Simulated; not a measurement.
# Ba2Co3Br2O4, a composed functional: a self-consistent calculation at fixed positions

Program: an electronic-structure code (development build), plane waves with its own PAW datasets. The cell is a known structure type with other elements put in, at an estimated volume. It was generated, and needn't be a real material.

## Input

Lengths are in Å, energies in eV and positions fractional. Keys for the starting density, mixing and convergence are left out.

```yaml
crystal:
  lattice:
    - [0.0, 5.553764, 0.0]
    - [5.553764, 0.0, 0.0]
    - [2.776882, 2.776882, -7.297585]
  atoms:
    - { symbol: Ba, position: [0.365, 0.365, 0.27] }
    - { symbol: Ba, position: [0.635, 0.635, 0.73] }
    - { symbol: Co, position: [0.5, 0.0, 0.0], spin: 3.0 }
    - { symbol: Co, position: [0.0, 0.5, 0.0], spin: 3.0 }
    - { symbol: Co, position: [0.0, 0.0, 0.0], spin: 3.0 }
    - { symbol: Br, position: [0.75, 0.25, 0.5] }
    - { symbol: Br, position: [0.25, 0.75, 0.5] }
    - { symbol: O, position: [0.25, 0.25, 0.0] }
    - { symbol: O, position: [0.25, 0.75, 0.0] }
    - { symbol: O, position: [0.75, 0.75, 0.0] }
    - { symbol: O, position: [0.75, 0.25, 0.0] }
kpoints:
  mp_grid: { grid: [4, 4, 3], shift: [0.0, 0.0, 0.5] }
magnetization:
  spin_polarized: true
scf:
  occupations: { method: cold, width: 0.072 }
hamiltonian:
  pseudopotentials: { kind: paw }
  xc: { exchange: { rpw86: 0.33, pbe: 0.67 }, correlation: lda }
basis:
  ecutwfc: 420
```

## Result

- Free energy: -35541.2353 eV per cell, -3231.0214 eV per atom (its zero depends on the PAW datasets)
- Energy extrapolated to zero smearing: -35541.2360 eV per cell
- Valence electrons: 109
- k-points at the start of the run: 26 (the crystal's symmetry wasn't imposed)
- Spin: collinear
- Total spin moment of the cell: about 4.4 μB

Electrons near each atom are the smooth valence density's integral over a sphere (radii in Å: Ba 1.40, Co 1.39, Br 1.40, O 0.95). The spheres may overlap, only waves up to 11 Å⁻¹ are summed, and the values aren't ionic charges. The spin moments are the program's own, from other spheres that don't overlap.

| Atom | Electrons | Spin moment, μB |
|---|---|---|
| Ba 1 | 7.38 | 0.00 |
| Ba 2 | 7.38 | 0.00 |
| Co 3 | 16.90 | 1.38 |
| Co 4 | 16.90 | 1.38 |
| Co 5 | 16.91 | 1.02 |
| Br 6 | 6.20 | 0.00 |
| Br 7 | 6.20 | 0.00 |
| O 8 | 5.70 | 0.07 |
| O 9 | 5.70 | 0.08 |
| O 10 | 5.70 | 0.07 |
| O 11 | 5.70 | 0.08 |

Long-wave Fourier components of the smooth valence density, as its integral over the cell times exp(-iG·r), in electrons:

| h k l | d, Å | Re | Im |
|---|---|---|---|
| 0 0 1 | 7.298 | 56.7 | 0.00 |
| 0 1 0 | 5.191 | 6.32 | 0.00 |
| 0 1 1 | 5.191 | 6.32 | 0.00 |
| 1 0 0 | 5.191 | 6.32 | 0.00 |
| 1 0 1 | 5.191 | 6.32 | 0.00 |
| 1 1 1 | 3.927 | -12.4 | 0.00 |
| 1 -1 0 | 3.927 | -12.3 | 0.00 |
| 0 1 2 | 3.659 | 21.3 | 0.00 |
| 0 1 -1 | 3.659 | 21.3 | 0.00 |
| 1 0 2 | 3.659 | 21.3 | 0.00 |
| 1 0 -1 | 3.659 | 21.3 | 0.00 |
| 0 0 2 | 3.649 | 59.5 | 0.00 |
| 1 1 0 | 3.458 | -7.06 | 0.00 |
| 1 1 2 | 3.458 | -7.06 | 0.00 |

This state isn't known to be the ground state.
